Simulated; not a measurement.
# F6MnSn, PBE: a self-consistent calculation at fixed positions

Program: an electronic-structure code (development build), plane waves with its own PAW datasets. The cell is a crystal's, with a point defect. It was generated, and needn't be a real material.

## Input

Lengths are in Å, energies in eV and positions fractional. Keys for the starting density, mixing and convergence are left out.

```yaml
crystal:
  lattice:
    - [2.707162, 4.709404, -0.144516]
    - [-2.83185, 4.781393, -0.015482]
    - [-0.070823, -3.244056, 4.936219]
  atoms:
    - { symbol: F, position: [0.995042, 0.989141, 0.973141] }
    - { symbol: Mn, position: [0.479526, 0.52298, 0.491376] }
    - { symbol: F, position: [0.43585, 0.834121, 0.272514] }
    - { symbol: Sn, position: [0.030543, 0.401788, 0.259872] }
    - { symbol: F, position: [0.802013, 0.029234, 0.244611] }
    - { symbol: F, position: [0.596963, 0.1945, 0.752024] }
    - { symbol: F, position: [0.012345, 0.561153, 0.764511] }
    - { symbol: F, position: [0.186728, 0.974115, 0.757532] }
kpoints:
  mp_grid: { grid: [4, 4, 4], shift: [0.5, 0.0, 0.0] }
magnetization:
  spin_polarized: false
scf:
  occupations: { method: fermi_dirac, width: 0.0835 }
  lower_state_search: "off"
hamiltonian:
  pseudopotentials: { kind: paw }
  xc: pbe
total_charge: -2
basis:
  ecutwfc: 420
```

## Result

- Free energy: -14753.8556 eV per cell, -1844.2320 eV per atom (its zero depends on the PAW datasets)
- Energy extrapolated to zero smearing: -14753.7329 eV per cell
- Valence electrons: 73
- k-points at the start of the run: 32
- Spin: not polarised

Electrons near each atom are the smooth valence density's integral over a sphere (radii in Å: F 0.96, Mn 1.40, Sn 1.40). The spheres may overlap, only waves up to 11 Å⁻¹ are summed, and the values aren't ionic charges.

| Atom | Electrons |
|---|---|
| F 1 | 6.64 |
| Mn 2 | 13.99 |
| F 3 | 6.61 |
| Sn 4 | 12.11 |
| F 5 | 6.61 |
| F 6 | 6.60 |
| F 7 | 6.62 |
| F 8 | 6.60 |

Long-wave Fourier components of the smooth valence density, as its integral over the cell times exp(-iG·r), in electrons:

| h k l | d, Å | Re | Im |
|---|---|---|---|
| 0 0 1 | 4.877 | -6.79 | -3.90 |
| 0 1 0 | 4.625 | -2.45 | -2.11 |
| 1 1 -1 | 4.557 | 2.91 | -4.71 |
| 1 0 0 | 4.422 | 3.97 | -2.74 |
| 1 0 -1 | 4.076 | 14.6 | 3.00 |
| 0 1 -1 | 3.992 | 16.7 | -4.54 |
| 1 1 0 | 3.918 | 10.5 | -0.52 |
| 0 1 1 | 2.951 | 16.9 | 0.77 |
| 1 1 -2 | 2.945 | 19.2 | 0.00 |
| 1 0 1 | 2.815 | 19.3 | 1.87 |
| 1 2 -1 | 2.778 | -0.05 | -3.15 |
| 1 -1 0 | 2.767 | -2.00 | 6.75 |
| 2 1 -1 | 2.713 | 2.59 | -0.59 |
| 1 0 -2 | 2.554 | -13.0 | -1.38 |

This state isn't known to be the ground state.
